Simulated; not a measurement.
# Li2La2Ti2O8, a composed functional: a self-consistent calculation at fixed positions

Program: an electronic-structure code (development build), plane waves with its own PAW datasets. The cell is strained, with displaced atoms. It was generated, and needn't be a real material.

## Input

Lengths are in Å, energies in eV and positions fractional. Keys for the starting density, mixing and convergence are left out.

```yaml
crystal:
  lattice:
    - [3.633481, -0.086198, 0.065906]
    - [-0.086198, 3.62655, -0.032923]
    - [0.211129, -0.10547, 12.229239]
  atoms:
    - { symbol: Li, position: [0.008165, 0.998372, 0.002512] }
    - { symbol: Li, position: [0.514093, 0.497456, 0.999974] }
    - { symbol: La, position: [0.988105, 0.4862, 0.375917] }
    - { symbol: La, position: [0.502415, 0.983373, 0.621953] }
    - { symbol: Ti, position: [0.005869, 0.485474, 0.792571] }
    - { symbol: Ti, position: [0.508084, 0.009756, 0.203837] }
    - { symbol: O, position: [0.993994, 0.00799, 0.761544] }
    - { symbol: O, position: [0.508667, 0.504228, 0.757138] }
    - { symbol: O, position: [0.512138, 0.501496, 0.243551] }
    - { symbol: O, position: [0.992697, 0.99476, 0.244544] }
    - { symbol: O, position: [0.00554, 0.489254, 0.582079] }
    - { symbol: O, position: [0.496467, 0.007711, 0.420441] }
    - { symbol: O, position: [0.994397, 0.502111, 0.938664] }
    - { symbol: O, position: [0.497023, 0.008814, 0.054807] }
kpoints:
  mp_grid: { grid: [5, 5, 2], shift: [0.5, 0.0, 0.0] }
magnetization:
  spin_polarized: false
scf:
  occupations: { method: fermi_dirac }
  lower_state_search: "off"
hamiltonian:
  pseudopotentials: { kind: paw }
  xc:
    exchange: { pbe: { weight: 1.0, kappa: 0.85, mu: 0.239 } }
    correlation: pbesol
basis:
  ecutwfc: 420
```

## Result

- Free energy: -22578.5961 eV per cell, -1612.7569 eV per atom (its zero depends on the PAW datasets)
- Energy extrapolated to zero smearing: -22578.5961 eV per cell
- Valence electrons: 100
- k-points at the start of the run: 26
- Spin: not polarised

Electrons near each atom are the smooth valence density's integral over a sphere (radii in Å: Li 1.40, La 1.40, Ti 1.40, O 0.95). The spheres may overlap, only waves up to 11 Å⁻¹ are summed, and the values aren't ionic charges.

| Atom | Electrons |
|---|---|
| Li 1 | 3.78 |
| Li 2 | 3.83 |
| La 3 | 8.34 |
| La 4 | 8.31 |
| Ti 5 | 12.86 |
| Ti 6 | 12.54 |
| O 7 | 5.87 |
| O 8 | 5.86 |
| O 9 | 5.86 |
| O 10 | 5.85 |
| O 11 | 5.66 |
| O 12 | 5.66 |
| O 13 | 5.78 |
| O 14 | 5.76 |

Long-wave Fourier components of the smooth valence density, as the integral over the cell of the density times exp(-iG·r), in electrons:

| h k l | d, Å | Re | Im |
|---|---|---|---|
| 0 0 1 | 12.222 | -0.71 | 0.26 |
| 0 0 2 | 6.111 | -19.9 | 0.31 |
| 0 0 3 | 4.074 | 1.10 | 0.04 |
| 1 0 0 | 3.629 | 0.02 | 1.53 |
| 0 1 0 | 3.623 | -0.02 | -1.90 |
| 1 0 1 | 3.512 | 0.95 | 16.7 |
| 0 1 -1 | 3.489 | 0.45 | 16.5 |
| 0 1 1 | 3.458 | 0.07 | -16.7 |
| 1 0 -1 | 3.446 | -0.98 | -16.3 |
| 1 0 2 | 3.169 | -0.82 | 14.3 |
| 0 1 -2 | 3.139 | 0.02 | 15.1 |
| 0 1 2 | 3.094 | 1.33 | -13.9 |
| 1 0 -2 | 3.074 | -0.49 | -15.9 |
| 0 0 4 | 3.055 | 16.8 | -0.60 |

This state isn't known to be the ground state.
